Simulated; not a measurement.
# Pb2F2Cl2, a composed functional: a self-consistent calculation at fixed positions

Program: an electronic-structure code (development build), plane waves with its own PAW datasets. The cell is disordered. It was generated, and needn't be a real material.

## Input

Lengths are in Å, energies in eV and positions fractional. Keys for the starting density, mixing and convergence are left out.

```yaml
crystal:
  lattice:
    - [6.021288, -0.533058, -0.588638]
    - [-1.014815, 4.13941, 0.711086]
    - [0.352568, -3.034286, 5.063901]
  atoms:
    - { symbol: Pb, position: [0.94724, 0.783553, 0.311852] }
    - { symbol: Pb, position: [0.650491, 0.941529, 0.90594] }
    - { symbol: F, position: [0.299549, 0.444871, 0.54976] }
    - { symbol: F, position: [0.072322, 0.280678, 0.780143] }
    - { symbol: Cl, position: [0.501905, 0.019147, 0.435064] }
    - { symbol: Cl, position: [0.298935, 0.31661, 0.121272] }
kpoints:
  mp_grid: { grid: [3, 5, 4], shift: [0.5, 0.0, 0.5] }
magnetization:
  spin_polarized: false
scf:
  occupations: { method: fermi_dirac, width: 0.0959 }
  lower_state_search: "off"
hamiltonian:
  pseudopotentials: { kind: paw }
  xc: { exchange: r2scan, correlation: pbe }
basis:
  ecutwfc: 500
```

## Result

- Free energy: -27623.1336 eV per cell, -4603.8556 eV per atom (its zero depends on the PAW datasets)
- Energy extrapolated to zero smearing: -27623.0928 eV per cell
- Valence electrons: 56
- k-points at the start of the run: 30
- Spin: not polarised

Electrons near each atom are the smooth valence density's integral over a sphere (radii in Å: Pb 1.40, F 0.96, Cl 1.28). The spheres may overlap, only waves up to 11 Å⁻¹ are summed, and the values aren't ionic charges.

| Atom | Electrons |
|---|---|
| Pb 1 | 11.64 |
| Pb 2 | 11.67 |
| F 3 | 6.66 |
| F 4 | 6.63 |
| Cl 5 | 6.17 |
| Cl 6 | 6.16 |

Long-wave Fourier components of the smooth valence density, as its integral over the cell times exp(-iG·r), in electrons:

| h k l | d, Å | Re | Im |
|---|---|---|---|
| 1 0 0 | 5.690 | 0.32 | -2.12 |
| 0 0 1 | 5.471 | -1.20 | -1.68 |
| 1 0 -1 | 4.190 | -1.63 | 10.4 |
| 0 1 -1 | 3.864 | -3.80 | -1.88 |
| 1 -1 0 | 3.816 | 7.63 | 11.8 |
| 0 1 0 | 3.770 | 6.02 | -0.85 |
| 1 0 1 | 3.736 | -1.24 | 3.65 |
| 1 -1 1 | 3.710 | -18.3 | 3.12 |
| 1 1 -1 | 2.850 | -12.4 | -1.58 |
| 2 0 0 | 2.845 | 2.83 | -1.72 |
| 2 -1 0 | 2.787 | 9.71 | -12.9 |
| 0 1 -2 | 2.769 | 9.05 | -13.8 |
| 1 -1 -1 | 2.757 | 14.7 | 7.98 |
| 0 0 2 | 2.735 | -0.68 | 8.94 |

This state isn't known to be the ground state.
